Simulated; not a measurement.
# HgAs2F6, r2SCAN: a self-consistent calculation at fixed positions

Program: an electronic-structure code (development build), plane waves with its own PAW datasets. The cell is a known structure type with other elements put in, then strained and with its atoms displaced. It was generated, and needn't be a real material.

## Input

Lengths are in Å, energies in eV and positions fractional. Keys for the starting density, mixing and convergence are left out.

```yaml
crystal:
  lattice:
    - [5.002093, -0.001272, 0.003206]
    - [-2.502148, 4.334834, -0.002471]
    - [0.003296, -0.00103, 5.139193]
  atoms:
    - { symbol: Hg, position: [0.990391, 0.999811, 0.009867] }
    - { symbol: As, position: [0.347686, 0.674802, 0.506116] }
    - { symbol: As, position: [0.658092, 0.338339, 0.510424] }
    - { symbol: F, position: [0.392493, 0.018934, 0.29248] }
    - { symbol: F, position: [0.00644, 0.392405, 0.299104] }
    - { symbol: F, position: [0.624863, 0.637863, 0.299383] }
    - { symbol: F, position: [0.998605, 0.626045, 0.719845] }
    - { symbol: F, position: [0.629148, 0.007175, 0.71217] }
    - { symbol: F, position: [0.376704, 0.370442, 0.694865] }
kpoints:
  mp_grid: { grid: [4, 4, 4], shift: [0.0, 0.0, 0.5] }
magnetization:
  spin_polarized: false
scf:
  occupations: { method: fermi_dirac }
  lower_state_search: "off"
hamiltonian:
  pseudopotentials: { kind: paw }
  xc: r2scan
basis:
  ecutwfc: 500
```

## Result

- Free energy: -28405.2055 eV per cell, -3156.1339 eV per atom (its zero depends on the PAW datasets)
- Energy extrapolated to zero smearing: -28405.2055 eV per cell
- Valence electrons: 92
- k-points at the start of the run: 32
- Spin: not polarised

Electrons near each atom are the smooth valence density's integral over a sphere (radii in Å: Hg 1.40, As 1.40, F 0.96). The spheres may overlap, only waves up to 11 Å⁻¹ are summed, and the values aren't ionic charges.

| Atom | Electrons |
|---|---|
| Hg 1 | 18.75 |
| As 2 | 15.30 |
| As 3 | 15.52 |
| F 4 | 6.84 |
| F 5 | 6.83 |
| F 6 | 6.87 |
| F 7 | 6.83 |
| F 8 | 6.85 |
| F 9 | 6.90 |

Long-wave Fourier components of the smooth valence density, as its integral over the cell times exp(-iG·r), in electrons:

| h k l | d, Å | Re | Im |
|---|---|---|---|
| 0 0 1 | 5.139 | -18.6 | 0.39 |
| 0 1 0 | 4.334 | -0.86 | 0.23 |
| 1 -1 0 | 4.333 | -0.24 | 0.43 |
| 1 0 0 | 4.332 | -2.82 | 1.66 |
| 1 -1 1 | 3.315 | 24.2 | -0.59 |
| 0 1 -1 | 3.314 | 25.2 | 1.36 |
| 1 0 1 | 3.313 | 26.8 | -0.03 |
| 0 1 1 | 3.313 | 26.0 | -0.98 |
| 1 -1 -1 | 3.311 | 22.5 | 2.06 |
| 1 0 -1 | 3.311 | 27.5 | 1.50 |
| 0 0 2 | 2.570 | 3.51 | -2.19 |
| 1 -2 0 | 2.503 | 16.1 | 0.94 |
| 1 1 0 | 2.502 | 12.8 | 1.24 |
| 2 -1 0 | 2.501 | 14.1 | 1.01 |

This state isn't known to be the ground state.
